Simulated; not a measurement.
# LiGa2Au, PBE: a self-consistent calculation at fixed positions

Program: an electronic-structure code (development build), plane waves with its own PAW datasets. The cell is a known structure type with other elements put in, then strained and with its atoms displaced. It was generated, and needn't be a real material.

## Input

Lengths are in Å, energies in eV and positions fractional. Keys for the starting density, mixing and convergence are left out.

```yaml
crystal:
  lattice:
    - [-0.009406, 2.986768, 3.044101]
    - [3.088897, -0.05219, 3.086885]
    - [3.040643, 2.981297, -0.003935]
  atoms:
    - { symbol: Li, position: [0.969308, 0.018487, 0.004982] }
    - { symbol: Ga, position: [0.274107, 0.172843, 0.26569] }
    - { symbol: Ga, position: [0.736222, 0.750251, 0.706047] }
    - { symbol: Au, position: [0.548304, 0.495683, 0.48662] }
kpoints:
  mp_grid: { grid: [5, 5, 5], shift: [0.5, 0.0, 0.0] }
magnetization:
  spin_polarized: false
scf:
  occupations: { method: cold, width: 0.034 }
  lower_state_search: "off"
hamiltonian:
  pseudopotentials: { kind: paw }
  xc: pbe
basis:
  ecutwfc: 420
```

## Result

- Free energy: -20920.2944 eV per cell, -5230.0736 eV per atom (its zero depends on the PAW datasets)
- Energy extrapolated to zero smearing: -20920.2943 eV per cell
- Valence electrons: 48
- k-points at the start of the run: 63
- Spin: not polarised

Electrons near each atom are the smooth valence density's integral over a sphere (radii in Å: Li 1.40, Ga 1.40, Au 1.40). The spheres may overlap, only waves up to 11 Å⁻¹ are summed, and the values aren't ionic charges.

| Atom | Electrons |
|---|---|
| Li 1 | 3.14 |
| Ga 2 | 12.31 |
| Ga 3 | 12.35 |
| Au 4 | 18.19 |

Long-wave Fourier components of the smooth valence density, as its integral over the cell times exp(-iG·r), in electrons:

| h k l | d, Å | Re | Im |
|---|---|---|---|
| 0 1 0 | 3.575 | -6.73 | 0.53 |
| 1 0 0 | 3.510 | -12.9 | 4.45 |
| 0 0 1 | 3.501 | -14.8 | -1.51 |
| 1 1 1 | 3.494 | -9.73 | 3.00 |
| 0 1 1 | 3.069 | -3.67 | -4.95 |
| 1 1 0 | 3.067 | -4.52 | -6.89 |
| 1 0 1 | 3.010 | -4.06 | -3.22 |
| 1 2 1 | 2.183 | 21.9 | 5.99 |
| 1 -1 0 | 2.169 | 22.2 | -5.81 |
| 0 1 -1 | 2.165 | 22.6 | 1.44 |
| 1 0 -1 | 2.156 | 23.3 | -4.40 |
| 2 1 1 | 2.132 | 22.0 | 0.41 |
| 1 1 2 | 2.129 | 22.2 | 4.46 |
| 0 2 1 | 1.866 | -7.94 | -3.30 |

This state isn't known to be the ground state.
